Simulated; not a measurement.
# YInNi, r2SCAN: a self-consistent calculation at fixed positions

Program: an electronic-structure code (development build), plane waves with its own PAW datasets. The cell is a known structure type with other elements put in, at an estimated volume. It was generated, and needn't be a real material.

## Input

Lengths are in Å, energies in eV and positions fractional. Keys for the starting density, mixing and convergence are left out.

```yaml
crystal:
  lattice:
    - [0.0, 3.117991, 3.117991]
    - [3.117991, 0.0, 3.117991]
    - [3.117991, 3.117991, 0.0]
  atoms:
    - { symbol: "Y", position: [0.5, 0.5, 0.5] }
    - { symbol: In, position: [0.0, 0.0, 0.0] }
    - { symbol: Ni, position: [0.25, 0.25, 0.25] }
kpoints:
  mp_grid: { grid: [5, 5, 5], shift: [0.0, 0.0, 0.0] }
magnetization:
  spin_polarized: false
scf:
  occupations: { method: fermi_dirac }
  lower_state_search: "off"
hamiltonian:
  pseudopotentials: { kind: paw }
  xc: r2scan
basis:
  ecutwfc: 500
```

## Result

- Free energy: -15317.9451 eV per cell, -5105.9817 eV per atom (its zero depends on the PAW datasets)
- Energy extrapolated to zero smearing: -15317.8874 eV per cell
- Valence electrons: 42
- k-points at the start of the run: 10
- Spin: not polarised

Electrons near each atom are the smooth valence density's integral over a sphere (radii in Å: Y 1.40, In 1.40, Ni 1.38). The spheres may overlap, only waves up to 11 Å⁻¹ are summed, and the values aren't ionic charges.

| Atom | Electrons |
|---|---|
| Y 1 | 8.97 |
| In 2 | 11.65 |
| Ni 3 | 17.86 |

Long-wave Fourier components of the smooth valence density, as the integral over the cell of the density times exp(-iG·r), in electrons:

| h k l | d, Å | Re | Im |
|---|---|---|---|
| 0 0 1 | 3.600 | 2.43 | -14.8 |
| 0 1 0 | 3.600 | 2.43 | -14.8 |
| 1 0 0 | 3.600 | 2.43 | -14.8 |
| 1 1 1 | 3.600 | 2.43 | 14.8 |
| 0 1 1 | 3.118 | -0.65 | 0.00 |
| 1 0 1 | 3.118 | -0.65 | 0.00 |
| 1 1 0 | 3.118 | -0.65 | 0.00 |
| 0 1 -1 | 2.205 | 20.1 | 0.00 |
| 1 0 -1 | 2.205 | 20.1 | 0.00 |
| 1 1 2 | 2.205 | 20.1 | 0.00 |
| 1 2 1 | 2.205 | 20.1 | 0.00 |
| 1 -1 0 | 2.205 | 20.1 | 0.00 |
| 2 1 1 | 2.205 | 20.1 | 0.00 |
| 1 1 -1 | 1.880 | 1.79 | -9.88 |

This state isn't known to be the ground state. Spin polarisation was switched off, and a magnetic state may lie much lower.
